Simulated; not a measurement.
# F6NaHgCs2, r2SCAN: a self-consistent calculation at fixed positions

Program: an electronic-structure code (development build), plane waves with its own PAW datasets. The cell is a known structure type with other elements put in, at an estimated volume. It was generated, and needn't be a real material.

## Input

Lengths are in Å, energies in eV and positions fractional. Keys for the starting density, mixing and convergence are left out.

```yaml
crystal:
  lattice:
    - [0.0, 4.53517, 4.53517]
    - [4.53517, 0.0, 4.53517]
    - [4.53517, 4.53517, 0.0]
  atoms:
    - { symbol: F, position: [0.76, 0.24, 0.24] }
    - { symbol: F, position: [0.24, 0.76, 0.24] }
    - { symbol: F, position: [0.24, 0.76, 0.76] }
    - { symbol: F, position: [0.76, 0.24, 0.76] }
    - { symbol: F, position: [0.24, 0.24, 0.76] }
    - { symbol: F, position: [0.76, 0.76, 0.24] }
    - { symbol: Na, position: [0.5, 0.5, 0.5] }
    - { symbol: Hg, position: [0.0, 0.0, 0.0] }
    - { symbol: Cs, position: [0.25, 0.25, 0.25] }
    - { symbol: Cs, position: [0.75, 0.75, 0.75] }
kpoints:
  mp_grid: { grid: [4, 4, 4], shift: [0.0, 0.0, 0.0] }
magnetization:
  spin_polarized: false
scf:
  occupations: { method: fermi_dirac }
  lower_state_search: "off"
hamiltonian:
  pseudopotentials: { kind: paw }
  xc: r2scan
basis:
  ecutwfc: 500
```

## Result

- Free energy: -31553.0198 eV per cell, -3155.3020 eV per atom (its zero depends on the PAW datasets)
- Energy extrapolated to zero smearing: -31552.9184 eV per cell
- Valence electrons: 89
- k-points at the start of the run: 8
- Spin: not polarised

Electrons near each atom are the smooth valence density's integral over a sphere (radii in Å: F 0.96, Na 1.40, Hg 1.40, Cs 1.40). The spheres may overlap, only waves up to 11 Å⁻¹ are summed, and the values aren't ionic charges.

| Atom | Electrons |
|---|---|
| F 1 | 6.68 |
| F 2 | 6.68 |
| F 3 | 6.68 |
| F 4 | 6.68 |
| F 5 | 6.68 |
| F 6 | 6.68 |
| Na 7 | 8.30 |
| Hg 8 | 18.50 |
| Cs 9 | 6.69 |
| Cs 10 | 6.69 |

Long-wave Fourier components of the smooth valence density, as its integral over the cell times exp(-iG·r), in electrons:

| h k l | d, Å | Re | Im |
|---|---|---|---|
| 0 0 1 | 5.237 | 11.2 | 0.00 |
| 0 1 0 | 5.237 | 11.2 | 0.00 |
| 1 0 0 | 5.237 | 11.2 | 0.00 |
| 1 1 1 | 5.237 | 11.2 | 0.00 |
| 0 1 1 | 4.535 | 25.5 | 0.00 |
| 1 0 1 | 4.535 | 25.5 | 0.00 |
| 1 1 0 | 4.535 | 25.5 | 0.00 |
| 0 1 -1 | 3.207 | 15.4 | 0.00 |
| 1 0 -1 | 3.207 | 15.4 | 0.00 |
| 1 1 2 | 3.207 | 15.4 | 0.00 |
| 1 2 1 | 3.207 | 15.4 | 0.00 |
| 1 -1 0 | 3.207 | 15.4 | 0.00 |
| 2 1 1 | 3.207 | 15.4 | 0.00 |
| 0 1 2 | 2.735 | 4.42 | 0.00 |

This state isn't known to be the ground state.
